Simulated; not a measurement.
# CoC2N2S2, PBE: a self-consistent calculation at fixed positions

Program: an electronic-structure code (development build), plane waves with its own PAW datasets. The cell is a known structure type with other elements put in, then strained and with its atoms displaced. It was generated, and needn't be a real material.

## Input

Lengths are in Å, energies in eV and positions fractional. Keys for the starting density, mixing and convergence are left out.

```yaml
crystal:
  lattice:
    - [0.056764, 3.65851, 0.069968]
    - [5.286987, -1.74863, -0.097177]
    - [1.670164, -0.087104, -5.962021]
  atoms:
    - { symbol: Co, position: [0.971564, 0.996881, 0.007437] }
    - { symbol: C, position: [0.791207, 0.522056, 0.744951] }
    - { symbol: C, position: [0.257333, 0.50454, 0.234101] }
    - { symbol: "N", position: [0.857856, 0.697992, 0.844131] }
    - { symbol: "N", position: [0.147114, 0.298832, 0.190387] }
    - { symbol: S, position: [0.592839, 0.195361, 0.742141] }
    - { symbol: S, position: [0.411866, 0.787536, 0.292189] }
kpoints:
  mp_grid: { grid: [5, 4, 3], shift: [0.0, 0.0, 0.5] }
magnetization:
  spin_polarized: false
scf:
  occupations: { method: fermi_dirac }
  lower_state_search: "off"
hamiltonian:
  pseudopotentials: { kind: paw }
  xc: pbe
basis:
  ecutwfc: 420
```

## Result

- Free energy: -8196.8730 eV per cell, -1170.9819 eV per atom (its zero depends on the PAW datasets)
- Energy extrapolated to zero smearing: -8196.7776 eV per cell
- Valence electrons: 47
- k-points at the start of the run: 31
- Spin: not polarised

Electrons near each atom are the smooth valence density's integral over a sphere (radii in Å: Co 1.39, C 1.06, N 1.02, S 1.32). The spheres may overlap, only waves up to 11 Å⁻¹ are summed, and the values aren't ionic charges.

| Atom | Electrons |
|---|---|
| Co 1 | 16.35 |
| C 2 | 4.39 |
| C 3 | 4.73 |
| N 4 | 5.07 |
| N 5 | 5.21 |
| S 6 | 5.45 |
| S 7 | 5.61 |

Long-wave Fourier components of the smooth valence density, as its integral over the cell times exp(-iG·r), in electrons:

| h k l | d, Å | Re | Im |
|---|---|---|---|
| 0 0 1 | 5.939 | 18.4 | -1.02 |
| 0 1 0 | 5.098 | 8.51 | 0.90 |
| 0 1 1 | 4.554 | 13.2 | 0.03 |
| 1 0 0 | 3.485 | 12.9 | 2.30 |
| 0 1 -1 | 3.421 | 12.3 | 0.43 |
| 1 -1 0 | 3.398 | 12.3 | 2.39 |
| 1 -1 -1 | 3.129 | 1.80 | 2.86 |
| 1 0 1 | 3.087 | 3.13 | 2.68 |
| 0 0 2 | 2.969 | -0.14 | 0.08 |
| 0 1 2 | 2.953 | 10.1 | 0.51 |
| 1 0 -1 | 2.930 | 25.8 | 2.74 |
| 1 -1 1 | 2.797 | 25.5 | -0.06 |
| 0 2 1 | 2.626 | 16.0 | -0.16 |
| 0 2 0 | 2.549 | 7.11 | -0.59 |

This state isn't known to be the ground state.
